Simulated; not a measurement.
# Fe4B4, r2SCAN: a self-consistent calculation at fixed positions

Program: an electronic-structure code (development build), plane waves with its own PAW datasets. The cell matches entry 1010477 of the Crystallography Open Database, at 0.985 times its volume per atom.

## Input

Lengths are in Å, energies in eV and positions fractional. Keys for the starting density, mixing and convergence are left out.

```yaml
crystal:
  lattice:
    - [4.03294965, 0.0, 0.0]
    - [0.0, 5.46781602, 0.0]
    - [0.0, 0.0, 2.93142602]
  atoms:
    - { symbol: Fe, position: [0.125, 0.18, 0.25] }
    - { symbol: Fe, position: [0.875, 0.82, 0.75] }
    - { symbol: Fe, position: [0.625, 0.32, 0.75] }
    - { symbol: Fe, position: [0.375, 0.68, 0.25] }
    - { symbol: B, position: [0.61, 0.036, 0.25] }
    - { symbol: B, position: [0.39, 0.964, 0.75] }
    - { symbol: B, position: [0.11, 0.464, 0.75] }
    - { symbol: B, position: [0.89, 0.536, 0.25] }
kpoints:
  mp_grid: { grid: [5, 4, 6], shift: [0.5, 0.0, 0.5] }
magnetization:
  spin_polarized: true
scf:
  occupations: { method: fermi_dirac, width: 0.0269 }
hamiltonian:
  pseudopotentials: { kind: paw }
  xc: r2scan
basis:
  ecutwfc: 500
```

## Result

- Free energy: -18571.6672 eV per cell, -2321.4584 eV per atom (its zero depends on the PAW datasets)
- Energy extrapolated to zero smearing: -18571.6612 eV per cell
- Valence electrons: 76
- k-points at the start of the run: 27
- Spin: collinear
- Total spin moment of the cell: about 8.2 μB

Electrons near each atom are the smooth valence density's integral over a sphere (radii in Å: Fe 1.40, B 1.15). The spheres may overlap, only waves up to 11 Å⁻¹ are summed, and the values aren't ionic charges. The spin moments are the program's own, from other spheres that don't overlap.

| Atom | Electrons | Spin moment, μB |
|---|---|---|
| Fe 1 | 16.49 | 2.12 |
| Fe 2 | 16.49 | 2.12 |
| Fe 3 | 16.49 | 2.12 |
| Fe 4 | 16.49 | 2.12 |
| B 5 | 3.49 | -0.05 |
| B 6 | 3.49 | -0.05 |
| B 7 | 3.49 | -0.05 |
| B 8 | 3.49 | -0.05 |

Long-wave Fourier components of the smooth valence density, as its integral over the cell times exp(-iG·r), in electrons:

| h k l | d, Å | Re | Im |
|---|---|---|---|
| 1 1 0 | 3.246 | 9.69 | 0.00 |
| 1 -1 0 | 3.246 | 9.69 | 0.00 |
| 0 2 0 | 2.734 | -23.3 | 0.00 |
| 1 0 1 | 2.371 | -25.3 | 0.00 |
| 1 0 -1 | 2.371 | 25.3 | 0.00 |
| 1 2 0 | 2.263 | -19.6 | 0.00 |
| 1 -2 0 | 2.263 | 19.6 | 0.00 |
| 1 1 1 | 2.175 | -22.7 | 0.00 |
| 1 1 -1 | 2.175 | 22.7 | 0.00 |
| 1 -1 1 | 2.175 | 22.7 | 0.00 |
| 1 -1 -1 | 2.175 | -22.7 | 0.00 |
| 2 0 0 | 2.017 | 0.48 | 0.00 |
| 0 2 1 | 1.999 | -26.7 | 0.00 |
| 0 2 -1 | 1.999 | 26.7 | 0.00 |

This state isn't known to be the ground state.
